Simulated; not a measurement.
# CsI, r2SCAN: a self-consistent calculation at fixed positions

Program: an electronic-structure code (development build), plane waves with its own PAW datasets. The cell is a known structure type with other elements put in, at an estimated volume. It was generated, and needn't be a real material.

## Input

Lengths are in Å, energies in eV and positions fractional. Keys for the starting density, mixing and convergence are left out.

```yaml
crystal:
  lattice:
    - [0.0, 3.712084, 3.712084]
    - [3.712084, 0.0, 3.712084]
    - [3.712084, 3.712084, 0.0]
  atoms:
    - { symbol: Cs, position: [0.0, 0.0, 0.0] }
    - { symbol: I, position: [0.5, 0.5, 0.5] }
kpoints:
  mp_grid: { grid: [4, 4, 4], shift: [0.0, 0.0, 0.0] }
magnetization:
  spin_polarized: false
scf:
  occupations: { method: gaussian, width: 0.0142 }
  lower_state_search: "off"
hamiltonian:
  pseudopotentials: { kind: paw }
  xc: r2scan
basis:
  ecutwfc: 500
```

## Result

- Free energy: -13217.4132 eV per cell, -6608.7066 eV per atom (its zero depends on the PAW datasets)
- Energy extrapolated to zero smearing: -13217.4132 eV per cell
- Valence electrons: 26
- k-points at the start of the run: 8
- Spin: not polarised

Electrons near each atom are the smooth valence density's integral over a sphere (radii in Å: Cs 1.40, I 1.40). The spheres may overlap, only waves up to 11 Å⁻¹ are summed, and the values aren't ionic charges.

| Atom | Electrons |
|---|---|
| Cs 1 | 6.68 |
| I 2 | 15.17 |

Long-wave Fourier components of the smooth valence density, as its integral over the cell times exp(-iG·r), in electrons:

| h k l | d, Å | Re | Im |
|---|---|---|---|
| 0 0 1 | 4.286 | -7.97 | 0.00 |
| 0 1 0 | 4.286 | -7.97 | 0.00 |
| 1 0 0 | 4.286 | -7.97 | 0.00 |
| 1 1 1 | 4.286 | -7.97 | 0.00 |
| 0 1 1 | 3.712 | 16.2 | 0.00 |
| 1 0 1 | 3.712 | 16.2 | 0.00 |
| 1 1 0 | 3.712 | 16.2 | 0.00 |
| 1 -1 0 | 2.625 | 11.0 | 0.00 |
| 0 1 -1 | 2.625 | 11.0 | 0.00 |
| 1 0 -1 | 2.625 | 11.0 | 0.00 |
| 1 1 2 | 2.625 | 11.0 | 0.00 |
| 1 2 1 | 2.625 | 11.0 | 0.00 |
| 2 1 1 | 2.625 | 11.0 | 0.00 |
| 0 2 1 | 2.239 | -6.19 | 0.00 |

This state isn't known to be the ground state.
